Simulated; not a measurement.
# Tl4Pd2Sr2, LDA with spin-orbit coupling: a self-consistent calculation at fixed positions

Program: an electronic-structure code (development build), plane waves with its own PAW datasets. The cell is strained, with displaced atoms. It was generated, and needn't be a real material.

## Input

Lengths are in Å, energies in eV and positions fractional. Keys for the starting density, mixing and convergence are left out.

```yaml
crystal:
  lattice:
    - [4.458618, 0.060763, 0.094891]
    - [2.154923, -5.408718, 0.038667]
    - [-0.171968, -0.012995, -7.710331]
  atoms:
    - { symbol: Tl, position: [0.129939, 0.694841, 0.457344] }
    - { symbol: Tl, position: [0.876493, 0.268314, 0.977622] }
    - { symbol: Tl, position: [0.807948, 0.33214, 0.562613] }
    - { symbol: Tl, position: [0.12413, 0.722746, 0.044639] }
    - { symbol: Pd, position: [0.268929, 0.415055, 0.758514], spin: 1, spin_axis: [-0.0223, -0.00168, -0.99975] }
    - { symbol: Pd, position: [0.704423, 0.599992, 0.231212], spin: 1, spin_axis: [-0.0223, -0.00168, -0.99975] }
    - { symbol: Sr, position: [0.441538, 0.130368, 0.257409] }
    - { symbol: Sr, position: [0.564146, 0.892752, 0.779657] }
kpoints:
  mp_grid: { grid: [4, 4, 3], shift: [0.5, 0.0, 0.0] }
magnetization:
  noncollinear: true
  spin_orbit: true
scf:
  occupations: { method: fermi_dirac }
hamiltonian:
  pseudopotentials: { kind: paw_fr }
  xc: lda
basis:
  ecutwfc: 420
```

## Result

- Free energy: -65309.7617 eV per cell, -8163.7202 eV per atom (its zero depends on the PAW datasets)
- Energy extrapolated to zero smearing: -65309.7074 eV per cell
- Valence electrons: 108
- k-points at the start of the run: 48
- Spin: spinor wavefunctions, with every site's spin moment under 0.01 μB

Electrons near each atom are the smooth valence density's integral over a sphere (radii in Å: Tl 1.40, Pd 1.40, Sr 1.40). The spheres may overlap, only waves up to 11 Å⁻¹ are summed, and the values aren't ionic charges.

| Atom | Electrons |
|---|---|
| Tl 1 | 11.45 |
| Tl 2 | 11.50 |
| Tl 3 | 11.47 |
| Tl 4 | 11.52 |
| Pd 5 | 17.40 |
| Pd 6 | 17.42 |
| Sr 7 | 8.11 |
| Sr 8 | 8.12 |

Long-wave Fourier components of the smooth valence density, as its integral over the cell times exp(-iG·r), in electrons:

| h k l | d, Å | Re | Im |
|---|---|---|---|
| 0 0 1 | 7.705 | 4.82 | -0.26 |
| 0 1 0 | 5.438 | -27.0 | 1.10 |
| 0 1 1 | 4.448 | 20.1 | -0.61 |
| 0 1 -1 | 4.438 | -13.1 | 1.19 |
| 1 0 0 | 4.162 | 5.15 | 1.61 |
| 1 1 0 | 4.083 | -1.43 | 2.06 |
| 0 0 2 | 3.853 | -9.18 | -2.93 |
| 1 0 -1 | 3.727 | -12.8 | -1.04 |
| 1 1 -1 | 3.667 | 13.0 | -1.64 |
| 1 0 1 | 3.600 | 16.7 | 1.26 |
| 1 1 1 | 3.551 | -13.9 | -3.12 |
| 0 1 2 | 3.147 | 5.93 | 5.05 |
| 0 1 -2 | 3.140 | 7.19 | -4.11 |
| 1 0 -2 | 2.888 | 20.1 | 3.13 |

This state isn't known to be the ground state.
